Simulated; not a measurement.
# Tl3Pr, a composed functional: a self-consistent calculation at fixed positions

Program: an electronic-structure code (development build), plane waves with its own PAW datasets. The cell is a slab in vacuum. It was generated, and needn't be a real material.

## Input

Lengths are in Å, energies in eV and positions fractional. Keys for the starting density, mixing and convergence are left out.

```yaml
crystal:
  lattice:
    - [6.775951, 0.0, 0.0]
    - [0.009635, 4.769345, 0.0]
    - [0.0, 0.0, 18.87524391]
  atoms:
    - { symbol: Tl, position: [0.861377, 0.011677, 0.54546271] }
    - { symbol: Tl, position: [0.599194, 0.486655, 0.45032531] }
    - { symbol: Tl, position: [0.126355, 0.508174, 0.46155023] }
    - { symbol: Pr, position: [0.39274, 0.993552, 0.54967469] }
kpoints:
  mp_grid: { grid: [3, 4, 1], shift: [0.5, 0.5, 0.0] }
magnetization:
  spin_polarized: false
scf:
  occupations: { method: fermi_dirac, width: 0.0988 }
  lower_state_search: "off"
hamiltonian:
  pseudopotentials: { kind: paw }
  xc: { exchange: r2scan, correlation: pbesol }
efield:
  axis: 3
  dipole_correction: true
  amplitude: 0.257
basis:
  ecutwfc: 500
```

## Result

- Free energy: -41374.1486 eV per cell, -10343.5372 eV per atom (its zero depends on the PAW datasets)
- Energy extrapolated to zero smearing: -41373.9300 eV per cell
- Valence electrons: 52
- k-points at the start of the run: 6
- Spin: not polarised

Electrons near each atom are the smooth valence density's integral over a sphere (radii in Å: Tl 1.40, Pr 1.40). The spheres may overlap, only waves up to 11 Å⁻¹ are summed, and the values aren't ionic charges.

| Atom | Electrons |
|---|---|
| Tl 1 | 11.26 |
| Tl 2 | 11.24 |
| Tl 3 | 11.23 |
| Pr 4 | 10.37 |

Long-wave Fourier components of the smooth valence density, as its integral over the cell times exp(-iG·r), in electrons:

| h k l | d, Å | Re | Im |
|---|---|---|---|
| 0 0 1 | 18.875 | -48.8 | 0.38 |
| 0 0 2 | 9.438 | 40.3 | -0.56 |
| 1 0 0 | 6.776 | -2.11 | 0.73 |
| 1 0 1 | 6.378 | 1.36 | -0.03 |
| 1 0 -1 | 6.378 | 2.20 | -1.15 |
| 0 0 3 | 6.292 | -28.4 | 0.46 |
| 1 0 2 | 5.504 | -0.01 | -0.76 |
| 1 0 -2 | 5.504 | -1.75 | 1.18 |
| 0 1 0 | 4.769 | -1.05 | -0.68 |
| 0 0 4 | 4.719 | 15.8 | -0.08 |
| 0 1 1 | 4.624 | 1.09 | 11.1 |
| 0 1 -1 | 4.624 | 1.14 | -9.87 |
| 1 0 3 | 4.611 | -1.67 | 1.45 |
| 1 0 -3 | 4.611 | 1.01 | -0.86 |

This state isn't known to be the ground state.
